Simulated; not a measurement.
# Rh4Be4, PBEsol: a self-consistent calculation at fixed positions

Program: an electronic-structure code (development build), plane waves with its own PAW datasets. The cell is a known structure type with other elements put in, then strained and with its atoms displaced. It was generated, and needn't be a real material.

## Input

Lengths are in Å, energies in eV and positions fractional. Keys for the starting density, mixing and convergence are left out.

```yaml
crystal:
  lattice:
    - [4.797, -0.03715, -0.043196]
    - [-0.023665, 3.035811, 0.011988]
    - [-0.046116, 0.020092, 5.132618]
  atoms:
    - { symbol: Rh, position: [0.073469, 0.265148, 0.212103] }
    - { symbol: Rh, position: [0.430078, 0.776651, 0.700434] }
    - { symbol: Rh, position: [0.562183, 0.236684, 0.281117] }
    - { symbol: Rh, position: [0.955859, 0.821497, 0.774317] }
    - { symbol: Be, position: [0.2206, 0.258103, 0.554545] }
    - { symbol: Be, position: [0.289658, 0.768424, 0.064989] }
    - { symbol: Be, position: [0.696149, 0.251988, 0.91168] }
    - { symbol: Be, position: [0.772977, 0.742825, 0.424195] }
kpoints:
  mp_grid: { grid: [4, 6, 4], shift: [0.5, 0.5, 0.0] }
magnetization:
  spin_polarized: false
scf:
  occupations: { method: cold, width: 0.0735 }
  lower_state_search: "off"
hamiltonian:
  pseudopotentials: { kind: paw }
  xc: pbesol
basis:
  ecutwfc: 420
```

## Result

- Free energy: -25711.0354 eV per cell, -3213.8794 eV per atom (its zero depends on the PAW datasets)
- Energy extrapolated to zero smearing: -25711.0359 eV per cell
- Valence electrons: 76
- k-points at the start of the run: 48
- Spin: not polarised

Electrons near each atom are the smooth valence density's integral over a sphere (radii in Å: Rh 1.40, Be 1.31). The spheres may overlap, only waves up to 11 Å⁻¹ are summed, and the values aren't ionic charges.

| Atom | Electrons |
|---|---|
| Rh 1 | 17.17 |
| Rh 2 | 17.27 |
| Rh 3 | 17.25 |
| Rh 4 | 17.13 |
| Be 5 | 4.47 |
| Be 6 | 3.92 |
| Be 7 | 3.50 |
| Be 8 | 3.94 |

Long-wave Fourier components of the smooth valence density, as its integral over the cell times exp(-iG·r), in electrons:

| h k l | d, Å | Re | Im |
|---|---|---|---|
| 0 0 1 | 5.132 | -1.72 | -0.18 |
| 1 0 0 | 4.796 | 0.07 | -3.07 |
| 1 0 -1 | 3.536 | 8.34 | -1.58 |
| 1 0 1 | 3.473 | 9.87 | 1.31 |
| 0 1 0 | 3.035 | 6.46 | -1.17 |
| 0 1 1 | 2.622 | -35.1 | 3.82 |
| 0 1 -1 | 2.604 | 34.6 | -7.49 |
| 1 -1 0 | 2.583 | 0.00 | 1.06 |
| 0 0 2 | 2.566 | -32.1 | -3.21 |
| 1 1 0 | 2.547 | 1.87 | 1.13 |
| 2 0 0 | 2.398 | 22.7 | -1.87 |
| 1 -1 -1 | 2.322 | 2.84 | -1.51 |
| 1 -1 1 | 2.292 | 2.70 | 1.85 |
| 1 1 -1 | 2.284 | -1.51 | -4.72 |

This state isn't known to be the ground state.
